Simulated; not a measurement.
# Dy2Re2O8, a composed functional: a self-consistent calculation at fixed positions

Program: an electronic-structure code (development build), plane waves with its own PAW datasets. The cell is a known structure type with other elements put in, at an estimated volume. It was generated, and needn't be a real material.

## Input

Lengths are in Å, energies in eV and positions fractional. Keys for the starting density, mixing and convergence are left out.

```yaml
crystal:
  lattice:
    - [-3.56356, 3.56356, 3.130026]
    - [3.56356, -3.56356, 3.130026]
    - [3.56356, 3.56356, -3.130026]
  atoms:
    - { symbol: Dy, position: [0.0, 0.0, 0.0] }
    - { symbol: Dy, position: [0.75, 0.25, 0.5] }
    - { symbol: Re, position: [0.5, 0.5, 0.0] }
    - { symbol: Re, position: [0.25, 0.75, 0.5] }
    - { symbol: O, position: [0.514, 0.332, 0.182] }
    - { symbol: O, position: [0.082, 0.4, 0.318] }
    - { symbol: O, position: [0.15, 0.332, 0.818] }
    - { symbol: O, position: [0.082, 0.764, 0.682] }
    - { symbol: O, position: [0.236, 0.918, 0.318] }
    - { symbol: O, position: [0.668, 0.486, 0.818] }
    - { symbol: O, position: [0.6, 0.918, 0.682] }
    - { symbol: O, position: [0.668, 0.85, 0.182] }
kpoints:
  mp_grid: { grid: [4, 4, 4], shift: [0.5, 0.5, 0.5] }
magnetization:
  spin_polarized: false
scf:
  occupations: { method: fermi_dirac, width: 0.0129 }
  lower_state_search: "off"
hamiltonian:
  pseudopotentials: { kind: paw }
  xc:
    exchange: { pbe: { weight: 1.0, kappa: 0.762, mu: 0.1362 } }
    correlation: pbe
basis:
  ecutwfc: 420
```

## Result

- Free energy: -46961.4722 eV per cell, -3913.4560 eV per atom (its zero depends on the PAW datasets)
- Energy extrapolated to zero smearing: -46961.4265 eV per cell
- Valence electrons: 118
- k-points at the start of the run: 11
- Spin: not polarised

Electrons near each atom are the smooth valence density's integral over a sphere (radii in Å: Dy 1.40, Re 1.40, O 0.95). The spheres may overlap, only waves up to 11 Å⁻¹ are summed, and the values aren't ionic charges.

| Atom | Electrons |
|---|---|
| Dy 1 | 18.11 |
| Dy 2 | 18.11 |
| Re 3 | 16.81 |
| Re 4 | 16.81 |
| O 5 | 5.92 |
| O 6 | 5.92 |
| O 7 | 5.92 |
| O 8 | 5.92 |
| O 9 | 5.92 |
| O 10 | 5.92 |
| O 11 | 5.92 |
| O 12 | 5.92 |

Long-wave Fourier components of the smooth valence density, as its integral over the cell times exp(-iG·r), in electrons:

| h k l | d, Å | Re | Im |
|---|---|---|---|
| 0 1 0 | 4.703 | 2.94 | -2.94 |
| 0 1 -1 | 4.703 | 2.94 | 2.94 |
| 1 0 0 | 4.703 | 2.94 | 2.94 |
| 1 0 -1 | 4.703 | 2.94 | -2.94 |
| 1 -1 -1 | 3.564 | 53.9 | 0.00 |
| 1 -1 1 | 3.564 | 53.9 | 0.00 |
| 0 1 1 | 2.840 | -2.41 | -2.41 |
| 1 -2 0 | 2.840 | -2.41 | 2.41 |
| 1 -2 1 | 2.840 | -2.41 | -2.41 |
| 2 -1 0 | 2.840 | -2.41 | 2.41 |
| 2 -1 -1 | 2.840 | -2.41 | -2.41 |
| 0 1 -2 | 2.840 | -2.41 | 2.41 |
| 1 0 1 | 2.840 | -2.41 | 2.41 |
| 1 0 -2 | 2.840 | -2.41 | -2.41 |

This state isn't known to be the ground state.
